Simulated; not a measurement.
# Sn6P2O7, r2SCAN: a self-consistent calculation at fixed positions

Program: an electronic-structure code (development build), plane waves with its own PAW datasets. The cell is a crystal's, with a point defect. It was generated, and needn't be a real material.

## Input

Lengths are in Å, energies in eV and positions fractional. Keys for the starting density, mixing and convergence are left out.

```yaml
crystal:
  lattice:
    - [6.977418, -0.094368, 0.184642]
    - [-0.080856, 6.230704, -0.029441]
    - [0.146608, -0.027283, 5.61449]
  atoms:
    - { symbol: Sn, position: [0.247526, 0.331482, 0.981805] }
    - { symbol: Sn, position: [0.252883, 0.696204, 0.475997] }
    - { symbol: Sn, position: [0.749965, 0.332413, 0.989493] }
    - { symbol: Sn, position: [0.728187, 0.658721, 0.458252] }
    - { symbol: Sn, position: [0.489878, 0.850534, 0.984967] }
    - { symbol: Sn, position: [0.040251, 0.167821, 0.489392] }
    - { symbol: P, position: [0.015718, 0.825106, 0.001697] }
    - { symbol: P, position: [0.484345, 0.157735, 0.490541] }
    - { symbol: O, position: [0.202609, 0.683127, 0.899839] }
    - { symbol: O, position: [0.298603, 0.30229, 0.381985] }
    - { symbol: O, position: [0.795644, 0.678379, 0.906808] }
    - { symbol: O, position: [0.695598, 0.283665, 0.409205] }
    - { symbol: O, position: [0.00075, 0.113853, 0.883524] }
    - { symbol: O, position: [0.50641, 0.192425, 0.796297] }
    - { symbol: O, position: [0.001279, 0.81203, 0.321018] }
kpoints:
  mp_grid: { grid: [3, 3, 3], shift: [0.0, 0.5, 0.0] }
magnetization:
  spin_polarized: false
scf:
  occupations: { method: fermi_dirac }
  lower_state_search: "off"
hamiltonian:
  pseudopotentials: { kind: paw }
  xc: r2scan
basis:
  ecutwfc: 500
```

## Result

- Free energy: -41718.6081 eV per cell, -2781.2405 eV per atom (its zero depends on the PAW datasets)
- Energy extrapolated to zero smearing: -41718.5262 eV per cell
- Valence electrons: 136
- k-points at the start of the run: 14
- Spin: not polarised

Electrons near each atom are the smooth valence density's integral over a sphere (radii in Å: Sn 1.40, P 1.39, O 0.95). The spheres may overlap, only waves up to 11 Å⁻¹ are summed, and the values aren't ionic charges.

| Atom | Electrons |
|---|---|
| Sn 1 | 12.24 |
| Sn 2 | 12.17 |
| Sn 3 | 12.19 |
| Sn 4 | 12.10 |
| Sn 5 | 12.13 |
| Sn 6 | 12.33 |
| P 7 | 5.92 |
| P 8 | 6.09 |
| O 9 | 5.81 |
| O 10 | 5.83 |
| O 11 | 5.65 |
| O 12 | 5.76 |
| O 13 | 5.68 |
| O 14 | 5.80 |
| O 15 | 5.77 |

Long-wave Fourier components of the smooth valence density, as its integral over the cell times exp(-iG·r), in electrons:

| h k l | d, Å | Re | Im |
|---|---|---|---|
| 1 0 0 | 6.968 | 3.13 | -4.63 |
| 0 1 0 | 6.229 | -4.79 | -4.32 |
| 0 0 1 | 5.609 | 3.88 | 0.89 |
| 1 -1 0 | 4.705 | 3.11 | -1.99 |
| 1 1 0 | 4.585 | 2.72 | -5.72 |
| 1 0 1 | 4.485 | -7.07 | -1.39 |
| 1 0 -1 | 4.261 | -8.37 | 5.51 |
| 0 1 -1 | 4.186 | -3.07 | -7.09 |
| 0 1 1 | 4.150 | 3.93 | -1.25 |
| 1 -1 1 | 3.681 | -12.5 | -0.48 |
| 1 1 1 | 3.600 | -5.99 | -1.22 |
| 1 -1 -1 | 3.533 | -6.58 | 7.96 |
| 1 1 -1 | 3.502 | -8.82 | 2.09 |
| 2 0 0 | 3.484 | -15.8 | -6.47 |

This state isn't known to be the ground state.
